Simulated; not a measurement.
# Tl2Ag6, PBE: a self-consistent calculation at fixed positions

Program: an electronic-structure code (development build), plane waves with its own PAW datasets. The cell is a known structure type with other elements put in, then strained and with its atoms displaced. It was generated, and needn't be a real material.

## Input

Lengths are in Å, energies in eV and positions fractional. Keys for the starting density, mixing and convergence are left out.

```yaml
crystal:
  lattice:
    - [-3.522454, 3.551461, 2.936108]
    - [3.605994, -3.714264, 3.226762]
    - [3.731232, 3.923042, -3.128196]
  atoms:
    - { symbol: Tl, position: [0.233473, 0.221892, 0.981365] }
    - { symbol: Tl, position: [0.75932, 0.755191, 0.005136] }
    - { symbol: Ag, position: [0.674452, 0.17041, 0.845828] }
    - { symbol: Ag, position: [0.153873, 0.300645, 0.490684] }
    - { symbol: Ag, position: [0.312815, 0.822796, 0.12914] }
    - { symbol: Ag, position: [0.811015, 0.666566, 0.483093] }
    - { symbol: Ag, position: [0.74491, 0.235053, 0.497999] }
    - { symbol: Ag, position: [0.248479, 0.745808, 0.502793] }
kpoints:
  mp_grid: { grid: [4, 4, 4], shift: [0.0, 0.0, 0.5] }
magnetization:
  spin_polarized: false
scf:
  occupations: { method: gaussian, width: 0.0296 }
  lower_state_search: "off"
hamiltonian:
  pseudopotentials: { kind: paw }
  xc: pbe
basis:
  ecutwfc: 420
```

## Result

- Free energy: -68425.9164 eV per cell, -8553.2395 eV per atom (its zero depends on the PAW datasets)
- Energy extrapolated to zero smearing: -68425.9150 eV per cell
- Valence electrons: 140
- k-points at the start of the run: 32
- Spin: not polarised

Electrons near each atom are the smooth valence density's integral over a sphere (radii in Å: Tl 1.40, Ag 1.40). The spheres may overlap, only waves up to 11 Å⁻¹ are summed, and the values aren't ionic charges.

| Atom | Electrons |
|---|---|
| Tl 1 | 11.28 |
| Tl 2 | 11.28 |
| Ag 3 | 18.21 |
| Ag 4 | 18.30 |
| Ag 5 | 18.12 |
| Ag 6 | 18.20 |
| Ag 7 | 18.54 |
| Ag 8 | 18.42 |

Long-wave Fourier components of the smooth valence density, as its integral over the cell times exp(-iG·r), in electrons:

| h k l | d, Å | Re | Im |
|---|---|---|---|
| 0 0 1 | 5.383 | -24.6 | -0.13 |
| 1 -1 0 | 5.082 | -25.0 | -0.18 |
| 0 1 -1 | 4.876 | -0.39 | 0.97 |
| 0 1 0 | 4.782 | 4.84 | -0.81 |
| 1 0 -1 | 4.646 | -1.75 | -0.98 |
| 1 0 0 | 4.628 | 2.82 | 1.14 |
| 1 -1 1 | 3.729 | 8.56 | -4.80 |
| 1 -1 -1 | 3.663 | 11.2 | -0.28 |
| 1 1 -1 | 3.077 | 11.4 | 0.02 |
| 0 1 -2 | 3.023 | -34.0 | 3.92 |
| 0 1 1 | 2.956 | 36.1 | 4.63 |
| 1 0 -2 | 2.949 | 36.5 | -3.48 |
| 1 -2 1 | 2.946 | 34.7 | 0.20 |
| 1 0 1 | 2.935 | -32.2 | -4.87 |

This state isn't known to be the ground state.
